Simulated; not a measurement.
# Cs3, PBE: a self-consistent calculation at fixed positions

Program: an electronic-structure code (development build), plane waves with its own PAW datasets. The system is an isolated atom, molecule or cluster in a periodic box.

## Input

Lengths are in Å, energies in eV and positions fractional. Keys for the starting density, mixing and convergence are left out.

```yaml
crystal:
  lattice:
    - [12.835646, 0.0, 0.0]
    - [0.0, 11.375957, 0.0]
    - [0.0, 0.0, 11.503931]
  atoms:
    - { symbol: Cs, position: [0.528874959, 0.313093039, 0.554816198] }
    - { symbol: Cs, position: [0.722512365, 0.686906961, 0.690389934] }
    - { symbol: Cs, position: [0.277487635, 0.569267297, 0.309610066] }
kpoints:
  mp_grid: { grid: [1, 1, 1], shift: [0.0, 0.0, 0.0] }
magnetization:
  spin_polarized: false
scf:
  occupations: { method: gaussian, width: 0.0581 }
  lower_state_search: "off"
hamiltonian:
  pseudopotentials: { kind: paw }
  xc: pbe
basis:
  ecutwfc: 420
```

## Result

- Free energy: -17010.9795 eV per cell, -5670.3265 eV per atom (its zero depends on the PAW datasets)
- Energy extrapolated to zero smearing: -17010.9631 eV per cell
- Valence electrons: 27
- k-points at the start of the run: 1
- Spin: not polarised

Electrons near each atom are the smooth valence density's integral over a sphere (radii in Å: Cs 1.40). The spheres may overlap, only waves up to 11 Å⁻¹ are summed, and the values aren't ionic charges.

| Atom | Electrons |
|---|---|
| Cs 1 | 6.65 |
| Cs 2 | 6.65 |
| Cs 3 | 6.65 |

Long-wave Fourier components of the smooth valence density, as its integral over the cell times exp(-iG·r), in electrons:

| h k l | d, Å | Re | Im |
|---|---|---|---|
| 1 0 0 | 12.836 | -11.1 | 1.49 |
| 0 0 1 | 11.504 | -13.7 | 2.74 |
| 0 1 0 | 11.376 | -13.7 | 3.34 |
| 1 0 1 | 8.567 | -6.34 | -3.73 |
| 1 0 -1 | 8.567 | 22.3 | 1.22 |
| 1 1 0 | 8.514 | 2.20 | 8.28 |
| 1 -1 0 | 8.514 | 7.14 | -1.64 |
| 0 1 1 | 8.089 | 5.13 | 5.31 |
| 0 1 -1 | 8.089 | 7.47 | 0.15 |
| 1 1 1 | 6.843 | 3.93 | -13.8 |
| 1 1 -1 | 6.843 | -9.74 | 1.61 |
| 1 -1 1 | 6.843 | 6.49 | 12.7 |
| 1 -1 -1 | 6.843 | -13.2 | -3.93 |
| 2 0 0 | 6.418 | -6.42 | -2.37 |

This state isn't known to be the ground state.
